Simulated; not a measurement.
# Bi2Pd2P2Ir2Ba, a composed functional: a self-consistent calculation at fixed positions

Program: an electronic-structure code (development build), plane waves with its own PAW datasets. The cell is a stack of two films. It was generated, and needn't be a real material.

## Input

Lengths are in Å, energies in eV and positions fractional. Keys for the starting density, mixing and convergence are left out.

```yaml
crystal:
  lattice:
    - [3.628582, 0.021879, -0.000812]
    - [0.021879, 3.765119, -0.01139]
    - [-0.003298, -0.046236, 14.862044]
  atoms:
    - { symbol: Bi, position: [0.456744, 0.198779, 0.049264] }
    - { symbol: Bi, position: [0.532661, 0.058026, 0.264609] }
    - { symbol: Pd, position: [0.969707, 0.670659, 0.151742] }
    - { symbol: Pd, position: [0.939057, 0.62588, 0.358374] }
    - { symbol: P, position: [0.927643, 0.077548, 0.666881] }
    - { symbol: P, position: [0.366414, 0.589373, 0.876884] }
    - { symbol: Ir, position: [0.446212, 0.102446, 0.785461] }
    - { symbol: Ir, position: [0.850082, 0.568572, 0.76621] }
    - { symbol: Ba, position: [0.37292, 0.697805, 0.505615] }
kpoints:
  mp_grid: { grid: [5, 5, 2], shift: [0.5, 0.0, 0.5] }
magnetization:
  spin_polarized: false
scf:
  occupations: { method: fermi_dirac, width: 0.0115 }
  lower_state_search: "off"
hamiltonian:
  pseudopotentials: { kind: paw }
  xc: { exchange: { b88: 0.9, slater: 0.1 }, correlation: lda }
basis:
  ecutwfc: 420
```

## Result

- Free energy: -70632.5036 eV per cell, -7848.0560 eV per atom (its zero depends on the PAW datasets)
- Energy extrapolated to zero smearing: -70632.5018 eV per cell
- Valence electrons: 120
- k-points at the start of the run: 25
- Spin: not polarised

Electrons near each atom are the smooth valence density's integral over a sphere (radii in Å: Bi 1.40, Pd 1.40, P 1.39, Ir 1.40, Ba 1.40). The spheres may overlap, only waves up to 11 Å⁻¹ are summed, and the values aren't ionic charges.

| Atom | Electrons |
|---|---|
| Bi 1 | 12.78 |
| Bi 2 | 12.94 |
| Pd 3 | 17.27 |
| Pd 4 | 17.42 |
| P 5 | 4.80 |
| P 6 | 4.95 |
| Ir 7 | 16.53 |
| Ir 8 | 16.51 |
| Ba 9 | 7.51 |

Long-wave Fourier components of the smooth valence density, as its integral over the cell times exp(-iG·r), in electrons:

| h k l | d, Å | Re | Im |
|---|---|---|---|
| 0 0 1 | 14.862 | 8.57 | -6.48 |
| 0 0 2 | 7.431 | -34.3 | 5.11 |
| 0 0 3 | 4.954 | -8.89 | -30.2 |
| 0 1 0 | 3.765 | -6.62 | 11.5 |
| 0 0 4 | 3.716 | 8.22 | -21.8 |
| 0 1 -1 | 3.655 | -8.70 | -13.1 |
| 0 1 1 | 3.644 | 16.9 | -9.64 |
| 1 0 0 | 3.628 | 0.40 | 8.46 |
| 1 0 -1 | 3.525 | -10.6 | 8.68 |
| 1 0 1 | 3.525 | -6.81 | -14.1 |
| 0 1 -2 | 3.367 | -0.02 | 1.56 |
| 0 1 2 | 3.350 | -4.89 | -8.04 |
| 1 0 -2 | 3.261 | -3.46 | -11.0 |
| 1 0 2 | 3.260 | -7.64 | -16.9 |

This state isn't known to be the ground state.
